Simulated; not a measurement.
# Mn2Ti2O6, PBE +U: a self-consistent calculation at fixed positions

Program: an electronic-structure code (development build), plane waves with its own PAW datasets. The cell is a known structure type with other elements put in, at an estimated volume. It was generated, and needn't be a real material.

## Input

Lengths are in Å, energies in eV and positions fractional. Keys for the starting density, mixing and convergence are left out.

```yaml
crystal:
  lattice:
    - [0.0, -2.9144293, 4.27538391]
    - [2.38239424, -1.67872888, -4.27538391]
    - [3.23650846, 1.67872888, 4.27538391]
  atoms:
    - { symbol: Mn, position: [0.642, 0.358, 0.074] }
    - { symbol: Mn, position: [0.358, 0.642, 0.926] }
    - { symbol: Ti, position: [0.858, 0.142, 0.426] }
    - { symbol: Ti, position: [0.142, 0.858, 0.574] }
    - { symbol: O, position: [0.055, 0.555, 0.75] }
    - { symbol: O, position: [0.445, 0.25, 0.75] }
    - { symbol: O, position: [0.75, 0.945, 0.75] }
    - { symbol: O, position: [0.945, 0.445, 0.25] }
    - { symbol: O, position: [0.555, 0.75, 0.25] }
    - { symbol: O, position: [0.25, 0.055, 0.25] }
kpoints:
  mp_grid: { grid: [4, 4, 4], shift: [0.0, 0.0, 0.0] }
magnetization:
  spin_polarized: true
scf:
  occupations: { method: tetrahedron }
hamiltonian:
  pseudopotentials: { kind: paw }
  xc: pbe
  hubbard:
    projectors: all-electron-ortho-atomic
    sites:
      - { species: Mn, l: d, u: 5.22, j: 0.66 }
      - { species: Ti, l: d, u: 5.61, j: 0.58 }
basis:
  ecutwfc: 420
```

## Result

- Free energy: -16199.1072 eV per cell, -1619.9107 eV per atom (its zero depends on the PAW datasets)
- Valence electrons: 90
- k-points at the start of the run: 36 (the crystal's symmetry wasn't imposed)
- Spin: collinear
- Total spin moment of the cell: about 10.0 μB

Electrons near each atom are the smooth valence density's integral over a sphere (radii in Å: Mn 1.40, Ti 1.40, O 0.95). The spheres may overlap, only waves up to 11 Å⁻¹ are summed, and the values aren't ionic charges. The spin moments are the program's own, from other spheres that don't overlap.

| Atom | Electrons | Spin moment, μB |
|---|---|---|
| Mn 1 | 14.60 | 3.94 |
| Mn 2 | 14.60 | 3.94 |
| Ti 3 | 11.16 | 0.27 |
| Ti 4 | 11.16 | 0.27 |
| O 5 | 5.74 | -0.02 |
| O 6 | 5.74 | -0.02 |
| O 7 | 5.74 | -0.02 |
| O 8 | 5.74 | -0.02 |
| O 9 | 5.74 | -0.02 |
| O 10 | 5.74 | -0.02 |

Long-wave Fourier components of the smooth valence density, as its integral over the cell times exp(-iG·r), in electrons:

| h k l | d, Å | Re | Im |
|---|---|---|---|
| 0 0 1 | 4.759 | 5.84 | 0.00 |
| 0 1 0 | 4.275 | -4.17 | 0.00 |
| 1 0 0 | 4.275 | -4.17 | 0.00 |
| 1 -1 1 | 4.275 | -4.17 | 0.00 |
| 0 1 -1 | 3.795 | -11.7 | 0.00 |
| 1 0 1 | 3.795 | -11.7 | 0.00 |
| 1 -1 0 | 3.795 | -11.7 | 0.00 |
| 1 0 -1 | 2.792 | -27.4 | 0.00 |
| 0 1 1 | 2.792 | -27.4 | 0.00 |
| 1 -1 2 | 2.792 | -27.4 | 0.00 |
| 1 1 0 | 2.587 | 19.5 | 0.00 |
| 1 -2 1 | 2.587 | 19.5 | 0.00 |
| 2 -1 1 | 2.587 | 19.5 | 0.00 |
| 0 1 -2 | 2.408 | 1.49 | 0.00 |

This state isn't known to be the ground state.
